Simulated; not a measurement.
# AlEr2IrO5, a composed functional +U: a self-consistent calculation at fixed positions

Program: an electronic-structure code (development build), plane waves with its own PAW datasets. The cell is a known structure type with other elements put in, at an estimated volume. It was generated, and needn't be a real material.

## Input

Lengths are in Å, energies in eV and positions fractional. Keys for the starting density, mixing and convergence are left out.

```yaml
crystal:
  lattice:
    - [0.0, 5.475023, 0.0]
    - [3.57818, 0.0, 0.0]
    - [1.78909, 2.737511, -5.386142]
  atoms:
    - { symbol: Al, position: [0.5, 0.0, 0.0] }
    - { symbol: Er, position: [0.2028, 0.2028, 0.5944] }
    - { symbol: Er, position: [0.7972, 0.7972, 0.4056] }
    - { symbol: Ir, position: [0.0, 0.5, 0.0] }
    - { symbol: O, position: [0.3905, 0.6487, 0.7026] }
    - { symbol: O, position: [0.9069, 0.6487, 0.7026] }
    - { symbol: O, position: [0.6095, 0.3513, 0.2974] }
    - { symbol: O, position: [0.0931, 0.3513, 0.2974] }
    - { symbol: O, position: [0.0, 0.0, 0.0] }
kpoints:
  mp_grid: { grid: [4, 5, 4], shift: [0.0, 0.5, 0.0] }
magnetization:
  spin_polarized: false
scf:
  occupations: { method: methfessel_paxton, width: 0.1151 }
hamiltonian:
  pseudopotentials: { kind: paw }
  xc: { exchange: r2scan, correlation: pbesol }
  hubbard:
    projectors: all-electron-ortho-atomic
    sites:
      - { species: Er, l: f, u_eff: 7.16 }
      - { species: Ir, l: d, u_eff: 2.6 }
basis:
  ecutwfc: 500
```

## Result

- Free energy: -39567.0527 eV per cell, -4396.3392 eV per atom (its zero depends on the PAW datasets)
- Energy extrapolated to zero smearing: -39567.0524 eV per cell
- Valence electrons: 94
- k-points at the start of the run: 42 (the crystal's symmetry wasn't imposed)
- Spin: not polarised

Electrons near each atom are the smooth valence density's integral over a sphere (radii in Å: Al 1.40, Er 1.40, Ir 1.40, O 0.95). The spheres may overlap, only waves up to 11 Å⁻¹ are summed, and the values aren't ionic charges.

| Atom | Electrons |
|---|---|
| Al 1 | 1.60 |
| Er 2 | 20.48 |
| Er 3 | 20.48 |
| Ir 4 | 17.22 |
| O 5 | 5.80 |
| O 6 | 5.80 |
| O 7 | 5.80 |
| O 8 | 5.80 |
| O 9 | 6.17 |

Eigenvalues of the Hubbard occupation matrices (for one spin):

- Er 2 4f: 0.01 0.72 0.99 1.00 1.00 1.00 1.00
- Er 3 4f: 0.01 0.72 0.99 1.00 1.00 1.00 1.00
- Ir 4 5d: 0.40 0.42 0.89 0.91 0.98

Long-wave Fourier components of the smooth valence density, as its integral over the cell times exp(-iG·r), in electrons:

| h k l | d, Å | Re | Im |
|---|---|---|---|
| 0 0 1 | 5.386 | -16.6 | 0.00 |
| 1 0 0 | 4.881 | 28.7 | 0.00 |
| 1 0 1 | 4.881 | 28.8 | 0.00 |
| 0 1 0 | 3.396 | -7.88 | 0.00 |
| 0 1 1 | 3.396 | -7.88 | 0.00 |
| 1 0 -1 | 3.003 | -9.70 | 0.00 |
| 1 0 2 | 3.003 | -9.69 | 0.00 |
| 1 1 1 | 2.995 | 22.5 | 0.00 |
| 1 -1 0 | 2.995 | 22.5 | 0.00 |
| 2 0 1 | 2.737 | 23.9 | 0.00 |
| 0 0 2 | 2.693 | 9.38 | 0.00 |
| 1 1 0 | 2.618 | -26.4 | 0.00 |
| 1 -1 -1 | 2.618 | -26.4 | 0.00 |
| 1 1 2 | 2.618 | -26.4 | 0.00 |

This state isn't known to be the ground state.
